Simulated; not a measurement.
# SiF4, HSE06: a self-consistent calculation at fixed positions

Program: an electronic-structure code (development build), plane waves with its own PAW datasets. The cell is strained, with displaced atoms. It was generated, and needn't be a real material.

## Input

Lengths are in Å, energies in eV and positions fractional. Keys for the starting density, mixing and convergence are left out.

```yaml
crystal:
  lattice:
    - [-2.816989, 2.895268, 2.695327]
    - [2.840351, -2.902323, 2.725744]
    - [2.701269, 2.786603, -2.702382]
  atoms:
    - { symbol: Si, position: [0.020878, 0.040069, 0.036233] }
    - { symbol: F, position: [0.348402, 0.33947, 0.365601] }
    - { symbol: F, position: [0.6563, 0.036638, 0.032554] }
    - { symbol: F, position: [0.006732, 0.004067, 0.656719] }
    - { symbol: F, position: [0.975668, 0.672397, 0.009784] }
kpoints:
  mp_grid: { grid: [3, 3, 3], shift: [0, 0, 0] }
magnetization:
  spin_polarized: false
scf:
  occupations: { method: gaussian, width: 0.0573 }
hamiltonian:
  pseudopotentials: { kind: paw }
  xc: hse06
basis:
  ecutwfc: 420
```

## Result

The hybrid ran on the mesh above. Its free energy and density were then corrected to a 5×5×5 mesh, by adding the change that a PBE run showed between the two meshes.

- Free energy: -3872.5708 eV per cell, -774.5142 eV per atom (its zero depends on the PAW datasets)
- Valence electrons: 32
- k-points at the start of the run: 14
- Spin: not polarised

Electrons near each atom are the smooth valence density's integral over a sphere (radii in Å: Si 1.40, F 0.96). The spheres may overlap, only waves up to 11 Å⁻¹ are summed, and the values aren't ionic charges.

| Atom | Electrons |
|---|---|
| Si 1 | 6.54 |
| F 2 | 6.85 |
| F 3 | 6.72 |
| F 4 | 6.74 |
| F 5 | 6.76 |

Long-wave Fourier components of the smooth valence density, as its integral over the cell times exp(-iG·r), in electrons:

| h k l | d, Å | Re | Im |
|---|---|---|---|
| 1 -1 0 | 4.049 | 7.22 | -1.91 |
| 0 1 -1 | 3.925 | 6.83 | 1.04 |
| 1 0 0 | 3.917 | 6.61 | 0.63 |
| 0 1 0 | 3.890 | 7.30 | -1.62 |
| 0 0 1 | 3.885 | 5.99 | -1.38 |
| 1 0 -1 | 3.858 | 5.40 | 1.43 |
| 1 -1 1 | 2.839 | -11.0 | 0.04 |
| 1 -1 -1 | 2.769 | -11.4 | -2.31 |
| 1 1 -1 | 2.711 | -10.8 | -0.50 |
| 1 -2 1 | 2.328 | -4.14 | 9.56 |
| 2 -1 0 | 2.317 | 0.42 | -13.1 |
| 1 -2 0 | 2.300 | -4.49 | 9.86 |
| 2 -1 -1 | 2.285 | 1.77 | -12.5 |
| 1 0 1 | 2.261 | -0.34 | 12.8 |

This state isn't known to be the ground state.
